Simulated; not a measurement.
# Ga6U2, PBE: a self-consistent calculation at fixed positions

Program: an electronic-structure code (development build), plane waves with its own PAW datasets. The cell matches entry 1523639 of the Crystallography Open Database, at 1.002 times its volume per atom.

## Input

Lengths are in Å, energies in eV and positions fractional. Keys for the starting density, mixing and convergence are left out.

```yaml
crystal:
  lattice:
    - [4.25036431, 0.0, 4.25036431]
    - [0.0, 4.25036431, 0.0]
    - [4.25036431, 0.0, -4.25036431]
  atoms:
    - { symbol: Ga, position: [0.25, 0.5, 0.75], spin: 0.0 }
    - { symbol: Ga, position: [0.75, 0.5, 0.25], spin: 0.0 }
    - { symbol: Ga, position: [0.0, 0.0, 0.5], spin: 0.0 }
    - { symbol: Ga, position: [0.5, 0.0, 0.0], spin: 0.0 }
    - { symbol: Ga, position: [0.25, 0.5, 0.25], spin: 0.0 }
    - { symbol: Ga, position: [0.75, 0.5, 0.75], spin: 0.0 }
    - { symbol: U, position: [0.0, 0.0, 0.0], spin: 2.0 }
    - { symbol: U, position: [0.5, 0.0, 0.5], spin: -2.0 }
kpoints:
  mp_grid: { grid: [3, 4, 3], shift: [0.0, 0.5, 0.0] }
magnetization:
  spin_polarized: true
scf:
  occupations: { method: fermi_dirac }
hamiltonian:
  pseudopotentials: { kind: paw }
  xc: pbe
basis:
  ecutwfc: 420
```

## Result

- Free energy: -50881.2894 eV per cell, -6360.1612 eV per atom (its zero depends on the PAW datasets)
- Energy extrapolated to zero smearing: -50881.1132 eV per cell
- Valence electrons: 106
- k-points at the start of the run: 6
- Spin: collinear
- Total spin moment of the cell: about 0.0 μB

Electrons near each atom are the smooth valence density's integral over a sphere (radii in Å: Ga 1.40, U 1.40). The spheres may overlap, only waves up to 11 Å⁻¹ are summed, and the values aren't ionic charges. The spin moments are the program's own, from other spheres that don't overlap.

| Atom | Electrons | Spin moment, μB |
|---|---|---|
| Ga 1 | 12.02 | 0.00 |
| Ga 2 | 12.02 | 0.00 |
| Ga 3 | 12.01 | 0.00 |
| Ga 4 | 12.01 | 0.00 |
| Ga 5 | 12.02 | 0.00 |
| Ga 6 | 12.02 | 0.00 |
| U 7 | 10.85 | 1.85 |
| U 8 | 10.85 | -1.85 |

Long-wave Fourier components of the smooth valence density, as the integral over the cell of the density times exp(-iG·r), in electrons:

| h k l | d, Å | Re | Im |
|---|---|---|---|
| 0 1 0 | 4.250 | -4.14 | 0.00 |
| 1 0 1 | 4.250 | -4.15 | 0.00 |
| 1 0 -1 | 4.250 | -4.15 | 0.00 |
| 0 0 2 | 3.006 | -7.48 | 0.00 |
| 1 1 1 | 3.006 | -7.46 | 0.00 |
| 1 1 -1 | 3.006 | -7.46 | 0.00 |
| 1 -1 1 | 3.006 | -7.46 | 0.00 |
| 1 -1 -1 | 3.006 | -7.46 | 0.00 |
| 2 0 0 | 3.006 | -7.48 | 0.00 |
| 0 1 2 | 2.454 | 55.2 | 0.00 |
| 0 1 -2 | 2.454 | 55.2 | 0.00 |
| 2 1 0 | 2.454 | 55.2 | 0.00 |
| 2 -1 0 | 2.454 | 55.2 | 0.00 |
| 0 2 0 | 2.125 | 48.4 | 0.00 |

This state isn't known to be the ground state. An open f shell has many self-consistent states, and a run often ends in a higher one.
